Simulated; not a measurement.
# Ge4Ti4Y4, PBE: a self-consistent calculation at fixed positions

Program: an electronic-structure code (development build), plane waves with its own PAW datasets. The cell is strained, with displaced atoms. It was generated, and needn't be a real material.

## Input

Lengths are in Å, energies in eV and positions fractional. Keys for the starting density, mixing and convergence are left out.

```yaml
crystal:
  lattice:
    - [0.037661, 8.56033, -0.101556]
    - [4.021426, 0.018831, -0.023162]
    - [2.044938, -2.034993, -7.580146]
  atoms:
    - { symbol: Ge, position: [0.926937, 0.14467, 0.732262] }
    - { symbol: Ge, position: [0.428863, 0.138902, 0.720802] }
    - { symbol: Ge, position: [0.577716, 0.872717, 0.286123] }
    - { symbol: Ge, position: [0.066867, 0.861182, 0.262512] }
    - { symbol: Ti, position: [0.252935, 0.995543, 0.003834] }
    - { symbol: Ti, position: [0.755825, 0.970012, 0.995484] }
    - { symbol: Ti, position: [0.999624, 0.50781, 0.003095] }
    - { symbol: Ti, position: [0.50778, 0.512774, 0.00684] }
    - { symbol: "Y", position: [0.833767, 0.313, 0.344192] }
    - { symbol: "Y", position: [0.32373, 0.332106, 0.336113] }
    - { symbol: "Y", position: [0.652238, 0.653365, 0.660395] }
    - { symbol: "Y", position: [0.152057, 0.663281, 0.65678] }
kpoints:
  mp_grid: { grid: [2, 5, 3], shift: [0.0, 0.5, 0.5] }
magnetization:
  spin_polarized: false
scf:
  occupations: { method: fermi_dirac }
  lower_state_search: "off"
hamiltonian:
  pseudopotentials: { kind: paw }
  xc: pbe
basis:
  ecutwfc: 420
```

## Result

- Free energy: -42580.5990 eV per cell, -3548.3832 eV per atom (its zero depends on the PAW datasets)
- Energy extrapolated to zero smearing: -42580.3024 eV per cell
- Valence electrons: 148
- k-points at the start of the run: 16
- Spin: not polarised

Electrons near each atom are the smooth valence density's integral over a sphere (radii in Å: Ge 1.40, Ti 1.40, Y 1.40). The spheres may overlap, only waves up to 11 Å⁻¹ are summed, and the values aren't ionic charges.

| Atom | Electrons |
|---|---|
| Ge 1 | 13.09 |
| Ge 2 | 13.07 |
| Ge 3 | 13.07 |
| Ge 4 | 13.11 |
| Ti 5 | 10.71 |
| Ti 6 | 10.75 |
| Ti 7 | 10.78 |
| Ti 8 | 10.70 |
| Y 9 | 8.90 |
| Y 10 | 8.89 |
| Y 11 | 8.92 |
| Y 12 | 8.88 |

Long-wave Fourier components of the smooth valence density, as its integral over the cell times exp(-iG·r), in electrons:

| h k l | d, Å | Re | Im |
|---|---|---|---|
| 1 0 0 | 8.290 | 1.09 | 1.24 |
| 0 0 1 | 7.592 | 15.3 | -0.64 |
| 1 0 -1 | 6.458 | 2.75 | 0.60 |
| 1 0 1 | 5.011 | 1.48 | -0.73 |
| 2 0 0 | 4.145 | 15.2 | -1.39 |
| 2 0 -1 | 4.093 | 16.5 | -0.88 |
| 0 1 1 | 3.898 | 16.0 | 2.00 |
| 0 1 0 | 3.876 | 15.1 | 1.44 |
| 1 0 -2 | 3.832 | 2.18 | 0.80 |
| 0 0 2 | 3.796 | -18.5 | -0.94 |
| 1 1 0 | 3.617 | -1.29 | 0.44 |
| 1 -1 -1 | 3.601 | 2.11 | -0.83 |
| 1 1 1 | 3.458 | 2.23 | -0.38 |
| 1 -1 0 | 3.415 | 0.95 | 0.48 |

This state isn't known to be the ground state.
